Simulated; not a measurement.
# Rh8B4, a composed functional: a self-consistent calculation at fixed positions

Program: an electronic-structure code (development build), plane waves with its own PAW datasets. The cell is strained, with displaced atoms. It was generated, and needn't be a real material.

## Input

Lengths are in Å, energies in eV and positions fractional. Keys for the starting density, mixing and convergence are left out.

```yaml
crystal:
  lattice:
    - [5.328246, 0.021945, -0.002889]
    - [0.016115, 3.91516, 0.006242]
    - [-0.003965, 0.011668, 7.288749]
  atoms:
    - { symbol: Rh, position: [0.194457, 0.237969, 0.550759] }
    - { symbol: Rh, position: [0.327557, 0.838044, 0.033467] }
    - { symbol: Rh, position: [0.675451, 0.245499, 0.945275] }
    - { symbol: Rh, position: [0.846043, 0.70799, 0.439717] }
    - { symbol: Rh, position: [0.994305, 0.265908, 0.189893] }
    - { symbol: Rh, position: [0.505095, 0.767852, 0.704132] }
    - { symbol: Rh, position: [0.4637, 0.215497, 0.282002] }
    - { symbol: Rh, position: [0.907558, 0.731675, 0.789175] }
    - { symbol: B, position: [0.775757, 0.277023, 0.609739] }
    - { symbol: B, position: [0.789055, 0.718815, 0.100307] }
    - { symbol: B, position: [0.25246, 0.240348, 0.890545] }
    - { symbol: B, position: [0.332979, 0.689427, 0.443908] }
kpoints:
  mp_grid: { grid: [4, 5, 3], shift: [0.5, 0.0, 0.0] }
magnetization:
  spin_polarized: false
scf:
  occupations: { method: fermi_dirac }
  lower_state_search: "off"
hamiltonian:
  pseudopotentials: { kind: paw }
  xc: { exchange: r2scan, correlation: pbe }
basis:
  ecutwfc: 500
```

## Result

- Free energy: -51940.7054 eV per cell, -4328.3921 eV per atom (its zero depends on the PAW datasets)
- Energy extrapolated to zero smearing: -51940.5510 eV per cell
- Valence electrons: 148
- k-points at the start of the run: 30
- Spin: not polarised

Electrons near each atom are the smooth valence density's integral over a sphere (radii in Å: Rh 1.40, B 1.15). The spheres may overlap, only waves up to 11 Å⁻¹ are summed, and the values aren't ionic charges.

| Atom | Electrons |
|---|---|
| Rh 1 | 16.52 |
| Rh 2 | 16.58 |
| Rh 3 | 16.63 |
| Rh 4 | 16.37 |
| Rh 5 | 16.40 |
| Rh 6 | 16.64 |
| Rh 7 | 16.39 |
| Rh 8 | 16.61 |
| B 9 | 2.63 |
| B 10 | 2.63 |
| B 11 | 2.74 |
| B 12 | 2.76 |

Long-wave Fourier components of the smooth valence density, as its integral over the cell times exp(-iG·r), in electrons:

| h k l | d, Å | Re | Im |
|---|---|---|---|
| 0 0 1 | 7.289 | 2.29 | 2.26 |
| 1 0 0 | 5.328 | -2.39 | 4.30 |
| 1 0 -1 | 4.304 | -0.13 | 7.48 |
| 1 0 1 | 4.299 | -16.1 | 0.47 |
| 0 1 0 | 3.915 | 4.87 | -2.26 |
| 0 0 2 | 3.644 | 0.70 | -1.08 |
| 0 1 1 | 3.454 | -20.2 | -4.34 |
| 0 1 -1 | 3.444 | 35.1 | -2.49 |
| 1 1 0 | 3.167 | -19.8 | -9.49 |
| 1 -1 0 | 3.143 | -0.15 | -9.59 |
| 1 0 -2 | 3.010 | 20.4 | -5.58 |
| 1 0 2 | 3.006 | -17.3 | -8.35 |
| 1 1 1 | 2.907 | 28.4 | -3.63 |
| 1 1 -1 | 2.903 | 26.3 | -3.64 |

This state isn't known to be the ground state.
